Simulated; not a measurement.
# B2Sn5Rh6, a composed functional: a self-consistent calculation at fixed positions

Program: an electronic-structure code (development build), plane waves with its own PAW datasets. The cell matches entry 1510817 of the Crystallography Open Database, at 0.972 times its volume per atom.

## Input

Lengths are in Å, energies in eV and positions fractional. Keys for the starting density, mixing and convergence are left out.

```yaml
crystal:
  lattice:
    - [6.48645838, 0.0, 0.0]
    - [-3.24322919, 5.61743343, 0.0]
    - [0.0, 0.0, 5.52082007]
  atoms:
    - { symbol: B, position: [0.0, 0.0, 0.5] }
    - { symbol: Sn, position: [0.0, 0.5982, 0.0] }
    - { symbol: Sn, position: [0.5982, 0.0, 0.0] }
    - { symbol: Sn, position: [0.4018, 0.4018, 0.0] }
    - { symbol: B, position: [0.0, 0.0, 0.0] }
    - { symbol: Sn, position: [0.3333, 0.6667, 0.5] }
    - { symbol: Sn, position: [0.6667, 0.3333, 0.5] }
    - { symbol: Rh, position: [0.2551, 0.0, 0.2542] }
    - { symbol: Rh, position: [0.7449, 0.7449, 0.7458] }
    - { symbol: Rh, position: [0.0, 0.2551, 0.2542] }
    - { symbol: Rh, position: [0.2551, 0.0, 0.7458] }
    - { symbol: Rh, position: [0.7449, 0.7449, 0.2542] }
    - { symbol: Rh, position: [0.0, 0.2551, 0.7458] }
kpoints:
  mp_grid: { grid: [3, 3, 3], shift: [0.0, 0.0, 0.5] }
magnetization:
  spin_polarized: false
scf:
  occupations: { method: fermi_dirac, width: 0.0124 }
  lower_state_search: "off"
hamiltonian:
  pseudopotentials: { kind: paw }
  xc:
    exchange: { pbe: { weight: 1.0, kappa: 0.5, mu: 0.1681 } }
    correlation: pbe
basis:
  ecutwfc: 420
```

## Result

- Free energy: -68340.5348 eV per cell, -5256.9642 eV per atom (its zero depends on the PAW datasets)
- Energy extrapolated to zero smearing: -68340.5338 eV per cell
- Valence electrons: 178
- k-points at the start of the run: 8
- Spin: not polarised

Electrons near each atom are the smooth valence density's integral over a sphere (radii in Å: B 1.15, Sn 1.40, Rh 1.40). The spheres may overlap, only waves up to 11 Å⁻¹ are summed, and the values aren't ionic charges.

| Atom | Electrons |
|---|---|
| B 1 | 3.22 |
| Sn 2 | 12.51 |
| Sn 3 | 12.51 |
| Sn 4 | 12.51 |
| B 5 | 3.23 |
| Sn 6 | 12.30 |
| Sn 7 | 12.30 |
| Rh 8 | 16.66 |
| Rh 9 | 16.66 |
| Rh 10 | 16.66 |
| Rh 11 | 16.66 |
| Rh 12 | 16.66 |
| Rh 13 | 16.66 |

Long-wave Fourier components of the smooth valence density, as its integral over the cell times exp(-iG·r), in electrons:

| h k l | d, Å | Re | Im |
|---|---|---|---|
| 1 -1 0 | 5.617 | 13.4 | 0.00 |
| 0 1 0 | 5.617 | 13.4 | 0.00 |
| 1 0 0 | 5.617 | 13.4 | 0.00 |
| 0 0 1 | 5.521 | 9.14 | 0.00 |
| 1 -1 1 | 3.938 | 3.04 | 0.00 |
| 1 -1 -1 | 3.938 | 3.04 | 0.00 |
| 0 1 1 | 3.938 | 3.03 | 0.00 |
| 0 1 -1 | 3.938 | 3.03 | 0.00 |
| 1 0 1 | 3.938 | 3.03 | 0.00 |
| 1 0 -1 | 3.938 | 3.03 | 0.00 |
| 1 -2 0 | 3.243 | -15.2 | -28.8 |
| 2 -1 0 | 3.243 | -15.2 | 28.8 |
| 1 1 0 | 3.243 | -15.2 | -28.8 |
| 2 -2 0 | 2.809 | -12.6 | 0.00 |

This state isn't known to be the ground state.
